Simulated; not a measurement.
# Ti2Pd, PBE: a self-consistent calculation at fixed positions

Program: an electronic-structure code (development build), plane waves with its own PAW datasets. The cell is a known structure type with other elements put in, at an estimated volume. It was generated, and needn't be a real material.

## Input

Lengths are in Å, energies in eV and positions fractional. Keys for the starting density, mixing and convergence are left out.

```yaml
crystal:
  lattice:
    - [0.0, 3.180889, 0.0]
    - [3.180889, 0.0, 0.0]
    - [1.590445, 1.590445, -5.23569]
  atoms:
    - { symbol: Ti, position: [0.3446, 0.3446, 0.3108] }
    - { symbol: Ti, position: [0.6554, 0.6554, 0.6892] }
    - { symbol: Pd, position: [0.0, 0.0, 0.0] }
kpoints:
  mp_grid: { grid: [6, 6, 4], shift: [0.0, 0.0, 0.5] }
magnetization:
  spin_polarized: false
scf:
  occupations: { method: fermi_dirac }
  lower_state_search: "off"
hamiltonian:
  pseudopotentials: { kind: paw }
  xc: pbe
basis:
  ecutwfc: 420
```

## Result

- Free energy: -11973.3454 eV per cell, -3991.1151 eV per atom (its zero depends on the PAW datasets)
- Energy extrapolated to zero smearing: -11973.3010 eV per cell
- Valence electrons: 42
- k-points at the start of the run: 42
- Spin: not polarised

Electrons near each atom are the smooth valence density's integral over a sphere (radii in Å: Ti 1.40, Pd 1.40). The spheres may overlap, only waves up to 11 Å⁻¹ are summed, and the values aren't ionic charges.

| Atom | Electrons |
|---|---|
| Ti 1 | 10.75 |
| Ti 2 | 10.75 |
| Pd 3 | 17.38 |

Long-wave Fourier components of the smooth valence density, as its integral over the cell times exp(-iG·r), in electrons:

| h k l | d, Å | Re | Im |
|---|---|---|---|
| 0 0 1 | 5.236 | 7.98 | 0.00 |
| 0 1 0 | 3.044 | 3.58 | 0.00 |
| 1 0 0 | 3.044 | 3.58 | 0.00 |
| 0 1 1 | 3.044 | 3.58 | 0.00 |
| 1 0 1 | 3.044 | 3.58 | 0.00 |
| 0 0 2 | 2.618 | 1.06 | 0.00 |
| 0 1 2 | 2.351 | 20.4 | 0.00 |
| 0 1 -1 | 2.351 | 20.4 | 0.00 |
| 1 0 2 | 2.351 | 20.4 | 0.00 |
| 1 0 -1 | 2.351 | 20.4 | 0.00 |
| 1 1 1 | 2.249 | 19.6 | 0.00 |
| 1 -1 0 | 2.249 | 19.6 | 0.00 |
| 1 1 0 | 2.067 | 4.01 | 0.00 |
| 1 1 2 | 2.067 | 4.01 | 0.00 |

This state isn't known to be the ground state.
